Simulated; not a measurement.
# PtHgCl6Cs2, PBEsol with spin-orbit coupling: a self-consistent calculation at fixed positions

Program: an electronic-structure code (development build), plane waves with its own PAW datasets. The cell is a known structure type with other elements put in, then strained and with its atoms displaced. It was generated, and needn't be a real material.

## Input

Lengths are in Å, energies in eV and positions fractional. Keys for the starting density, mixing and convergence are left out.

```yaml
crystal:
  lattice:
    - [0.008414, 7.306671, -0.010421]
    - [7.259457, 0.008414, 0.010905]
    - [3.625958, 3.665166, -5.417023]
  atoms:
    - { symbol: Pt, position: [0.999395, 0.006802, 0.971641] }
    - { symbol: Hg, position: [0.552596, 0.531887, 0.972597] }
    - { symbol: Cl, position: [0.32769, 0.297321, 0.449681] }
    - { symbol: Cl, position: [0.717886, 0.694313, 0.553201] }
    - { symbol: Cs, position: [0.799718, 0.301262, 0.518322] }
    - { symbol: Cs, position: [0.261318, 0.72555, 0.526316] }
    - { symbol: Cl, position: [0.237108, 0.221865, 0.932896] }
    - { symbol: Cl, position: [0.226144, 0.790438, 0.943331] }
    - { symbol: Cl, position: [0.793742, 0.79231, 0.014059] }
    - { symbol: Cl, position: [0.775889, 0.276524, 0.939666] }
kpoints:
  mp_grid: { grid: [3, 3, 4], shift: [0.0, 0.0, 0.5] }
magnetization:
  noncollinear: true
  spin_orbit: true
scf:
  occupations: { method: cold, width: 0.1791 }
hamiltonian:
  pseudopotentials: { kind: paw_fr }
  xc: pbesol
basis:
  ecutwfc: 420
```

## Result

- Free energy: -43679.1055 eV per cell, -4367.9105 eV per atom (its zero depends on the PAW datasets)
- Energy extrapolated to zero smearing: -43679.1055 eV per cell
- Valence electrons: 98
- k-points at the start of the run: 18
- Spin: spinor wavefunctions, with every site's spin moment under 0.01 μB

Electrons near each atom are the smooth valence density's integral over a sphere (radii in Å: Pt 1.40, Hg 1.40, Cl 1.28, Cs 1.40). The spheres may overlap, only waves up to 11 Å⁻¹ are summed, and the values aren't ionic charges.

| Atom | Electrons |
|---|---|
| Pt 1 | 17.61 |
| Hg 2 | 18.58 |
| Cl 3 | 6.13 |
| Cl 4 | 6.24 |
| Cs 5 | 6.71 |
| Cs 6 | 6.69 |
| Cl 7 | 6.41 |
| Cl 8 | 6.26 |
| Cl 9 | 6.76 |
| Cl 10 | 6.25 |

Long-wave Fourier components of the smooth valence density, as its integral over the cell times exp(-iG·r), in electrons:

| h k l | d, Å | Re | Im |
|---|---|---|---|
| 1 0 1 | 6.066 | 3.80 | 6.89 |
| 1 0 0 | 6.050 | 0.63 | 5.73 |
| 0 1 0 | 6.039 | -5.27 | 2.65 |
| 0 1 1 | 6.022 | 6.81 | 2.75 |
| 0 0 1 | 5.417 | 30.1 | 13.3 |
| 1 1 1 | 5.156 | 32.5 | 0.86 |
| 1 -1 0 | 5.144 | 31.1 | -4.87 |
| 1 -1 1 | 3.738 | 27.9 | -0.94 |
| 1 1 0 | 3.735 | 26.3 | -9.92 |
| 1 1 2 | 3.735 | 26.5 | 1.51 |
| 1 -1 -1 | 3.723 | 26.2 | -4.74 |
| 2 0 1 | 3.653 | 24.7 | -13.6 |
| 0 2 1 | 3.630 | 26.2 | -4.04 |
| 1 0 2 | 3.241 | 5.77 | 5.05 |

This state isn't known to be the ground state.
